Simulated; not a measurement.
# PrZn, PBE: a self-consistent calculation at fixed positions

Program: an electronic-structure code (development build), plane waves with its own PAW datasets. The cell is a known structure type with other elements put in, then strained and with its atoms displaced. It was generated, and needn't be a real material.

## Input

Lengths are in Å, energies in eV and positions fractional. Keys for the starting density, mixing and convergence are left out.

```yaml
crystal:
  lattice:
    - [3.652177, -0.01099, -0.027185]
    - [-0.01099, 3.647161, 0.012739]
    - [-0.027185, 0.012739, 3.611203]
  atoms:
    - { symbol: Pr, position: [0.47585, 0.45716, 0.495654] }
    - { symbol: Zn, position: [0.972308, 0.979233, 0.995133] }
kpoints:
  mp_grid: { grid: [5, 5, 5], shift: [0.5, 0.0, 0.5] }
magnetization:
  spin_polarized: true
scf:
  occupations: { method: fermi_dirac }
hamiltonian:
  pseudopotentials: { kind: paw }
  xc: pbe
basis:
  ecutwfc: 420
```

## Result

- Free energy: -10254.1748 eV per cell, -5127.0874 eV per atom (its zero depends on the PAW datasets)
- Energy extrapolated to zero smearing: -10254.0660 eV per cell
- Valence electrons: 25
- k-points at the start of the run: 63
- Spin: collinear
- Total spin moment of the cell: about 2.6 μB

Electrons near each atom are the smooth valence density's integral over a sphere (radii in Å: Pr 1.40, Zn 1.40). The spheres may overlap, only waves up to 11 Å⁻¹ are summed, and the values aren't ionic charges. The spin moments are the program's own, from other spheres that don't overlap.

| Atom | Electrons | Spin moment, μB |
|---|---|---|
| Pr 1 | 10.54 | 2.27 |
| Zn 2 | 11.22 | 0.05 |

Long-wave Fourier components of the smooth valence density, as its integral over the cell times exp(-iG·r), in electrons:

| h k l | d, Å | Re | Im |
|---|---|---|---|
| 1 0 0 | 3.652 | 2.14 | 0.54 |
| 0 1 0 | 3.647 | 2.39 | -0.69 |
| 0 0 1 | 3.611 | 2.24 | 0.09 |
| 1 -1 0 | 2.588 | 12.1 | -0.18 |
| 1 0 -1 | 2.587 | 12.0 | 1.65 |
| 0 1 1 | 2.575 | 11.8 | 2.51 |
| 1 1 0 | 2.573 | 11.3 | 4.09 |
| 0 1 -1 | 2.557 | 11.8 | 1.80 |
| 1 0 1 | 2.549 | 11.7 | 2.31 |
| 1 -1 -1 | 2.119 | 3.67 | 0.52 |
| 1 1 -1 | 2.101 | 3.65 | 0.66 |
| 1 1 1 | 2.090 | 3.60 | 0.91 |
| 1 -1 1 | 2.088 | 3.68 | 0.74 |
| 2 0 0 | 1.826 | 7.25 | 2.54 |

This state isn't known to be the ground state. An open f shell has many self-consistent states, and a run often ends in a higher one.
